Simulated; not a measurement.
# O9BaTa2Bi2, r2SCAN: a self-consistent calculation at fixed positions

Program: an electronic-structure code (development build), plane waves with its own PAW datasets. The cell is a known structure type with other elements put in, at an estimated volume, with no exact symmetry. It was generated, and needn't be a real material.

## Input

Lengths are in Å, energies in eV and positions fractional. Keys for the starting density, mixing and convergence are left out.

```yaml
crystal:
  lattice:
    - [0.03338625, 4.03894264, 0.02168238]
    - [4.05933633, 0.03338625, 0.03713048]
    - [1.92538233, 1.96551976, -13.29972559]
  atoms:
    - { symbol: O, position: [0.345497, 0.343444, 0.320261] }
    - { symbol: O, position: [0.663759, 0.658449, 0.679513] }
    - { symbol: Ba, position: [0.998934, 0.986222, 0.000405] }
    - { symbol: Ta, position: [0.414399, 0.414167, 0.175778] }
    - { symbol: Ta, position: [0.599505, 0.586928, 0.828682] }
    - { symbol: O, position: [0.504379, 0.510886, 0.001052] }
    - { symbol: O, position: [0.751146, 0.249368, 0.501034] }
    - { symbol: O, position: [0.245563, 0.757966, 0.499553] }
    - { symbol: O, position: [0.9213, 0.421986, 0.165924] }
    - { symbol: O, position: [0.424597, 0.926421, 0.156075] }
    - { symbol: O, position: [0.076809, 0.581435, 0.839432] }
    - { symbol: O, position: [0.595301, 0.079502, 0.842645] }
    - { symbol: Bi, position: [0.205825, 0.207369, 0.59445] }
    - { symbol: Bi, position: [0.795085, 0.80358, 0.400049] }
kpoints:
  mp_grid: { grid: [5, 5, 2], shift: [0.0, 0.5, 0.5] }
magnetization:
  spin_polarized: false
scf:
  occupations: { method: cold, width: 0.0683 }
  lower_state_search: "off"
hamiltonian:
  pseudopotentials: { kind: paw }
  xc: r2scan
basis:
  ecutwfc: 500
```

## Result

- Free energy: -55803.3013 eV per cell, -3985.9501 eV per atom (its zero depends on the PAW datasets)
- Energy extrapolated to zero smearing: -55803.3013 eV per cell
- Valence electrons: 120
- k-points at the start of the run: 25
- Spin: not polarised

Electrons near each atom are the smooth valence density's integral over a sphere (radii in Å: O 0.95, Ba 1.40, Ta 1.40, Bi 1.40). The spheres may overlap, only waves up to 11 Å⁻¹ are summed, and the values aren't ionic charges.

| Atom | Electrons |
|---|---|
| O 1 | 5.64 |
| O 2 | 5.60 |
| Ba 3 | 7.38 |
| Ta 4 | 11.46 |
| Ta 5 | 11.41 |
| O 6 | 5.67 |
| O 7 | 5.61 |
| O 8 | 5.61 |
| O 9 | 5.77 |
| O 10 | 5.76 |
| O 11 | 5.77 |
| O 12 | 5.76 |
| Bi 13 | 12.41 |
| Bi 14 | 12.38 |

Long-wave Fourier components of the smooth valence density, as its integral over the cell times exp(-iG·r), in electrons:

| h k l | d, Å | Re | Im |
|---|---|---|---|
| 0 0 1 | 13.327 | -0.92 | -0.66 |
| 0 0 2 | 6.663 | 4.10 | 0.59 |
| 0 0 3 | 4.442 | -22.3 | 1.37 |
| 0 1 0 | 4.023 | -13.7 | 0.62 |
| 0 1 1 | 4.001 | -13.7 | 1.12 |
| 1 0 0 | 3.999 | -13.5 | 1.58 |
| 1 0 1 | 3.987 | -14.2 | 1.73 |
| 0 1 -1 | 3.717 | -3.80 | 1.43 |
| 1 0 -1 | 3.691 | -3.29 | 0.15 |
| 0 1 2 | 3.667 | -3.24 | 0.71 |
| 1 0 2 | 3.662 | -5.96 | -0.50 |
| 0 0 4 | 3.332 | -13.6 | -0.60 |
| 0 1 -2 | 3.258 | 26.6 | 0.18 |
| 1 0 -2 | 3.235 | 25.5 | -1.49 |

This state isn't known to be the ground state.
